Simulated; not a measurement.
# O8W2Co2, a composed functional: a self-consistent calculation at fixed positions

Program: an electronic-structure code (development build), plane waves with its own PAW datasets. The cell matches entry 8103677 of the Crystallography Open Database, at 0.991 times its volume per atom.

## Input

Lengths are in Å, energies in eV and positions fractional. Keys for the starting density, mixing and convergence are left out.

```yaml
crystal:
  lattice:
    - [4.65633976, 0.0, 0.0]
    - [0.0, 5.67090692, 0.0]
    - [0.0, 0.0, 4.93722779]
  atoms:
    - { symbol: O, position: [0.254, 0.3757, 0.3939] }
    - { symbol: O, position: [0.746, 0.3757, 0.1061] }
    - { symbol: O, position: [0.746, 0.6243, 0.6061] }
    - { symbol: O, position: [0.254, 0.6243, 0.8939] }
    - { symbol: W, position: [0.0, 0.1773, 0.25] }
    - { symbol: W, position: [0.0, 0.8227, 0.75] }
    - { symbol: O, position: [0.2176, 0.108, 0.9321] }
    - { symbol: O, position: [0.7824, 0.108, 0.5679] }
    - { symbol: O, position: [0.7824, 0.892, 0.0679] }
    - { symbol: O, position: [0.2176, 0.892, 0.4321] }
    - { symbol: Co, position: [0.5, 0.6712, 0.25] }
    - { symbol: Co, position: [0.5, 0.3288, 0.75] }
kpoints:
  mp_grid: { grid: [4, 3, 4], shift: [0.5, 0.5, 0.5] }
magnetization:
  spin_polarized: false
scf:
  occupations: { method: cold, width: 0.0712 }
  lower_state_search: "off"
hamiltonian:
  pseudopotentials: { kind: paw }
  xc:
    exchange: { pbe: { weight: 1.0, kappa: 0.691, mu: 0.1528 } }
    correlation: pbe
basis:
  ecutwfc: 420
```

## Result

- Free energy: -35260.1435 eV per cell, -2938.3453 eV per atom (its zero depends on the PAW datasets)
- Energy extrapolated to zero smearing: -35260.1433 eV per cell
- Valence electrons: 110
- k-points at the start of the run: 16
- Spin: not polarised

Electrons near each atom are the smooth valence density's integral over a sphere (radii in Å: O 0.95, W 1.40, Co 1.39). The spheres may overlap, only waves up to 11 Å⁻¹ are summed, and the values aren't ionic charges.

| Atom | Electrons |
|---|---|
| O 1 | 5.75 |
| O 2 | 5.75 |
| O 3 | 5.75 |
| O 4 | 5.75 |
| W 5 | 13.77 |
| W 6 | 13.77 |
| O 7 | 5.76 |
| O 8 | 5.76 |
| O 9 | 5.76 |
| O 10 | 5.76 |
| Co 11 | 16.55 |
| Co 12 | 16.55 |

Long-wave Fourier components of the smooth valence density, as its integral over the cell times exp(-iG·r), in electrons:

| h k l | d, Å | Re | Im |
|---|---|---|---|
| 0 1 0 | 5.671 | -3.11 | 0.00 |
| 1 0 0 | 4.656 | -5.23 | 0.00 |
| 0 1 1 | 3.724 | 4.92 | 0.00 |
| 0 1 -1 | 3.724 | -4.92 | 0.00 |
| 1 1 0 | 3.599 | 23.6 | 0.00 |
| 1 -1 0 | 3.599 | 23.6 | 0.00 |
| 1 1 1 | 2.908 | -33.0 | 0.00 |
| 1 1 -1 | 2.908 | 32.7 | 0.00 |
| 1 -1 1 | 2.908 | 33.0 | 0.00 |
| 1 -1 -1 | 2.908 | -32.7 | 0.00 |
| 0 2 0 | 2.836 | -17.8 | 0.00 |
| 0 0 2 | 2.469 | -19.9 | 0.00 |
| 0 2 1 | 2.459 | -11.9 | 0.00 |
| 0 2 -1 | 2.459 | 11.9 | 0.00 |

This state isn't known to be the ground state.
